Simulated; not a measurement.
# RhMn3N, PBE: a self-consistent calculation at fixed positions

Program: an electronic-structure code (development build), plane waves with its own PAW datasets. The cell is a known structure type with other elements put in, at an estimated volume. It was generated, and needn't be a real material.

## Input

Lengths are in Å, energies in eV and positions fractional. Keys for the starting density, mixing and convergence are left out.

```yaml
crystal:
  lattice:
    - [3.955902, 0.0, 0.0]
    - [0.0, 3.955902, 0.0]
    - [0.0, 0.0, 3.955902]
  atoms:
    - { symbol: Rh, position: [0.0, 0.0, 0.0] }
    - { symbol: Mn, position: [0.0, 0.5, 0.5] }
    - { symbol: Mn, position: [0.5, 0.0, 0.5] }
    - { symbol: Mn, position: [0.5, 0.5, 0.0] }
    - { symbol: "N", position: [0.5, 0.5, 0.5] }
kpoints:
  mp_grid: { grid: [5, 5, 5], shift: [0.5, 0.5, 0.5] }
magnetization:
  spin_polarized: false
scf:
  occupations: { method: fermi_dirac }
  lower_state_search: "off"
hamiltonian:
  pseudopotentials: { kind: paw }
  xc: pbe
basis:
  ecutwfc: 420
```

## Result

- Free energy: -18483.1614 eV per cell, -3696.6323 eV per atom (its zero depends on the PAW datasets)
- Energy extrapolated to zero smearing: -18483.0156 eV per cell
- Valence electrons: 67
- k-points at the start of the run: 10
- Spin: not polarised

Electrons near each atom are the smooth valence density's integral over a sphere (radii in Å: Rh 1.40, Mn 1.40, N 1.02). The spheres may overlap, only waves up to 11 Å⁻¹ are summed, and the values aren't ionic charges.

| Atom | Electrons |
|---|---|
| Rh 1 | 16.11 |
| Mn 2 | 14.81 |
| Mn 3 | 14.81 |
| Mn 4 | 14.81 |
| N 5 | 5.08 |

Long-wave Fourier components of the smooth valence density, as its integral over the cell times exp(-iG·r), in electrons:

| h k l | d, Å | Re | Im |
|---|---|---|---|
| 0 0 1 | 3.956 | -2.95 | 0.00 |
| 0 1 0 | 3.956 | -2.95 | 0.00 |
| 1 0 0 | 3.956 | -2.95 | 0.00 |
| 0 1 1 | 2.797 | 3.20 | 0.00 |
| 0 1 -1 | 2.797 | 3.20 | 0.00 |
| 1 0 1 | 2.797 | 3.20 | 0.00 |
| 1 0 -1 | 2.797 | 3.20 | 0.00 |
| 1 1 0 | 2.797 | 3.20 | 0.00 |
| 1 -1 0 | 2.797 | 3.20 | 0.00 |
| 1 1 1 | 2.284 | 30.8 | 0.00 |
| 1 1 -1 | 2.284 | 30.8 | 0.00 |
| 1 -1 1 | 2.284 | 30.8 | 0.00 |
| 1 -1 -1 | 2.284 | 30.8 | 0.00 |
| 0 0 2 | 1.978 | 30.6 | 0.00 |

This state isn't known to be the ground state.
